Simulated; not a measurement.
# LiS4Zn, PBE: a self-consistent calculation at fixed positions

Program: an electronic-structure code (development build), plane waves with its own PAW datasets. The cell is a crystal's, with a point defect. It was generated, and needn't be a real material.

## Input

Lengths are in Å, energies in eV and positions fractional. Keys for the starting density, mixing and convergence are left out.

```yaml
crystal:
  lattice:
    - [0.034291, 5.901521, -0.054751]
    - [5.91112, 0.034291, 0.031951]
    - [2.947888, 3.010434, -4.556244]
  atoms:
    - { symbol: Li, position: [0.499337, 0.500038, 0.998616] }
    - { symbol: S, position: [0.400311, 0.922845, 0.728191] }
    - { symbol: S, position: [0.07612, 0.143657, 0.263978] }
    - { symbol: S, position: [0.846226, 0.339196, 0.740434] }
    - { symbol: S, position: [0.651707, 0.592715, 0.268751] }
    - { symbol: Zn, position: [0.002638, 0.003295, 0.003269] }
kpoints:
  mp_grid: { grid: [4, 4, 4], shift: [0.0, 0.0, 0.0] }
magnetization:
  spin_polarized: false
scf:
  occupations: { method: methfessel_paxton, width: 0.2678 }
  lower_state_search: "off"
hamiltonian:
  pseudopotentials: { kind: paw }
  xc: pbe
basis:
  ecutwfc: 420
```

## Result

- Free energy: -7129.3455 eV per cell, -1188.2243 eV per atom (its zero depends on the PAW datasets)
- Energy extrapolated to zero smearing: -7129.3436 eV per cell
- Valence electrons: 39
- k-points at the start of the run: 36
- Spin: not polarised

Electrons near each atom are the smooth valence density's integral over a sphere (radii in Å: Li 1.40, S 1.32, Zn 1.40). The spheres may overlap, only waves up to 11 Å⁻¹ are summed, and the values aren't ionic charges.

| Atom | Electrons |
|---|---|
| Li 1 | 2.74 |
| S 2 | 4.95 |
| S 3 | 4.95 |
| S 4 | 4.94 |
| S 5 | 4.92 |
| Zn 6 | 11.32 |

Long-wave Fourier components of the smooth valence density, as its integral over the cell times exp(-iG·r), in electrons:

| h k l | d, Å | Re | Im |
|---|---|---|---|
| 1 0 1 | 4.992 | 8.67 | -2.89 |
| 0 1 0 | 4.980 | 8.50 | -2.90 |
| 0 1 1 | 4.930 | 8.31 | 1.93 |
| 1 0 0 | 4.907 | 8.16 | 2.37 |
| 0 0 1 | 4.544 | 10.6 | -0.17 |
| 1 1 1 | 4.201 | 11.3 | -0.09 |
| 1 -1 0 | 4.152 | 11.2 | -0.15 |
| 1 -1 1 | 3.097 | 10.7 | -10.2 |
| 1 1 2 | 3.093 | 9.95 | 9.56 |
| 1 1 0 | 3.076 | 10.8 | -10.3 |
| 1 -1 -1 | 3.034 | 9.86 | 10.1 |
| 0 2 1 | 2.955 | 1.05 | -0.50 |
| 2 0 1 | 2.950 | 1.11 | -1.15 |
| 1 0 2 | 2.716 | 5.56 | -1.46 |

This state isn't known to be the ground state.
